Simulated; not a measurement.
# Pd2La2Se2O2, PBE0: a self-consistent calculation at fixed positions

Program: an electronic-structure code (development build), plane waves with its own PAW datasets. The cell is a known structure type with other elements put in, at an estimated volume. It was generated, and needn't be a real material.

## Input

Lengths are in Å, energies in eV and positions fractional. Keys for the starting density, mixing and convergence are left out.

```yaml
crystal:
  lattice:
    - [4.082066, 0.0, 0.0]
    - [0.0, 4.082066, 0.0]
    - [0.0, 0.0, 8.829829]
  atoms:
    - { symbol: Pd, position: [0.25, 0.75, 0.5] }
    - { symbol: Pd, position: [0.75, 0.25, 0.5] }
    - { symbol: La, position: [0.25, 0.25, 0.1398] }
    - { symbol: La, position: [0.75, 0.75, 0.8602] }
    - { symbol: Se, position: [0.25, 0.25, 0.6698] }
    - { symbol: Se, position: [0.75, 0.75, 0.3302] }
    - { symbol: O, position: [0.25, 0.75, 0.0] }
    - { symbol: O, position: [0.75, 0.25, 0.0] }
kpoints:
  mp_grid: { grid: [3, 3, 1], shift: [0, 0, 0] }
magnetization:
  spin_polarized: false
scf:
  occupations: { method: fermi_dirac, width: 0.0895 }
hamiltonian:
  pseudopotentials: { kind: paw }
  xc: pbe0
basis:
  ecutwfc: 420
```

## Result

The hybrid ran on the mesh above. Its free energy and density were then corrected to a 5×5×2 mesh, by adding the change that a PBE run showed between the two meshes.

- Free energy: -38542.9419 eV per cell, -4817.8677 eV per atom (its zero depends on the PAW datasets)
- Valence electrons: 102
- k-points at the start of the run: 3
- Spin: not polarised

Electrons near each atom are the smooth valence density's integral over a sphere (radii in Å: Pd 1.40, La 1.40, Se 1.40, O 0.95). The spheres may overlap, only waves up to 11 Å⁻¹ are summed, and the values aren't ionic charges.

| Atom | Electrons |
|---|---|
| Pd 1 | 17.48 |
| Pd 2 | 17.48 |
| La 3 | 8.19 |
| La 4 | 8.19 |
| Se 5 | 15.20 |
| Se 6 | 15.20 |
| O 7 | 5.75 |
| O 8 | 5.75 |

Long-wave Fourier components of the smooth valence density, as its integral over the cell times exp(-iG·r), in electrons:

| h k l | d, Å | Re | Im |
|---|---|---|---|
| 0 0 1 | 8.830 | -24.9 | 0.00 |
| 0 0 2 | 4.415 | 23.5 | 0.00 |
| 0 1 1 | 3.705 | 13.1 | 0.00 |
| 0 1 -1 | 3.705 | -13.1 | 0.00 |
| 1 0 1 | 3.705 | 13.1 | 0.00 |
| 1 0 -1 | 3.705 | -13.1 | 0.00 |
| 0 1 2 | 2.997 | -26.1 | 0.00 |
| 0 1 -2 | 2.997 | 26.1 | 0.00 |
| 1 0 2 | 2.997 | -26.1 | 0.00 |
| 1 0 -2 | 2.997 | 26.1 | 0.00 |
| 0 0 3 | 2.943 | 0.69 | 0.00 |
| 1 1 0 | 2.886 | 2.98 | 0.00 |
| 1 -1 0 | 2.886 | -2.98 | 0.00 |
| 1 1 1 | 2.744 | -7.57 | 0.00 |

This state isn't known to be the ground state.
